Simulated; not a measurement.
# KRh2P2, r2SCAN: a self-consistent calculation at fixed positions

Program: an electronic-structure code (development build), plane waves with its own PAW datasets. The cell is strained, with displaced atoms. It was generated, and needn't be a real material.

## Input

Lengths are in Å, energies in eV and positions fractional. Keys for the starting density, mixing and convergence are left out.

```yaml
crystal:
  lattice:
    - [-0.053844, 3.800579, 0.012179]
    - [3.859809, -0.053844, 0.055882]
    - [1.809563, 1.853008, -6.536433]
  atoms:
    - { symbol: K, position: [0.00897, 0.051543, 0.031215] }
    - { symbol: Rh, position: [0.739103, 0.282762, 0.502394] }
    - { symbol: Rh, position: [0.275983, 0.774051, 0.482968] }
    - { symbol: P, position: [0.364339, 0.342681, 0.284061] }
    - { symbol: P, position: [0.636121, 0.597077, 0.747858] }
kpoints:
  mp_grid: { grid: [5, 5, 3], shift: [0.5, 0.0, 0.0] }
magnetization:
  spin_polarized: false
scf:
  occupations: { method: gaussian, width: 0.022 }
  lower_state_search: "off"
hamiltonian:
  pseudopotentials: { kind: paw }
  xc: r2scan
basis:
  ecutwfc: 500
```

## Result

- Free energy: -15894.0333 eV per cell, -3178.8067 eV per atom (its zero depends on the PAW datasets)
- Energy extrapolated to zero smearing: -15894.0332 eV per cell
- Valence electrons: 53
- k-points at the start of the run: 38
- Spin: not polarised

Electrons near each atom are the smooth valence density's integral over a sphere (radii in Å: K 1.40, Rh 1.40, P 1.39). The spheres may overlap, only waves up to 11 Å⁻¹ are summed, and the values aren't ionic charges.

| Atom | Electrons |
|---|---|
| K 1 | 7.91 |
| Rh 2 | 16.52 |
| Rh 3 | 16.49 |
| P 4 | 4.94 |
| P 5 | 4.49 |

Long-wave Fourier components of the smooth valence density, as its integral over the cell times exp(-iG·r), in electrons:

| h k l | d, Å | Re | Im |
|---|---|---|---|
| 0 0 1 | 6.568 | -23.9 | -2.82 |
| 0 1 0 | 3.730 | 1.47 | -2.46 |
| 0 1 1 | 3.673 | 4.12 | -3.50 |
| 1 0 0 | 3.657 | -0.28 | -0.21 |
| 1 0 1 | 3.643 | 3.69 | -1.12 |
| 0 0 2 | 3.284 | 23.6 | 0.87 |
| 0 1 -1 | 2.937 | 6.67 | 0.24 |
| 1 0 -1 | 2.880 | 11.0 | 0.56 |
| 1 0 2 | 2.860 | 6.88 | -2.55 |
| 0 1 2 | 2.854 | 3.09 | -2.90 |
| 1 -1 0 | 2.746 | -12.1 | -1.92 |
| 1 1 1 | 2.669 | -12.5 | 1.26 |
| 1 -1 1 | 2.548 | 22.1 | 3.57 |
| 1 -1 -1 | 2.520 | 21.1 | 3.46 |

This state isn't known to be the ground state.
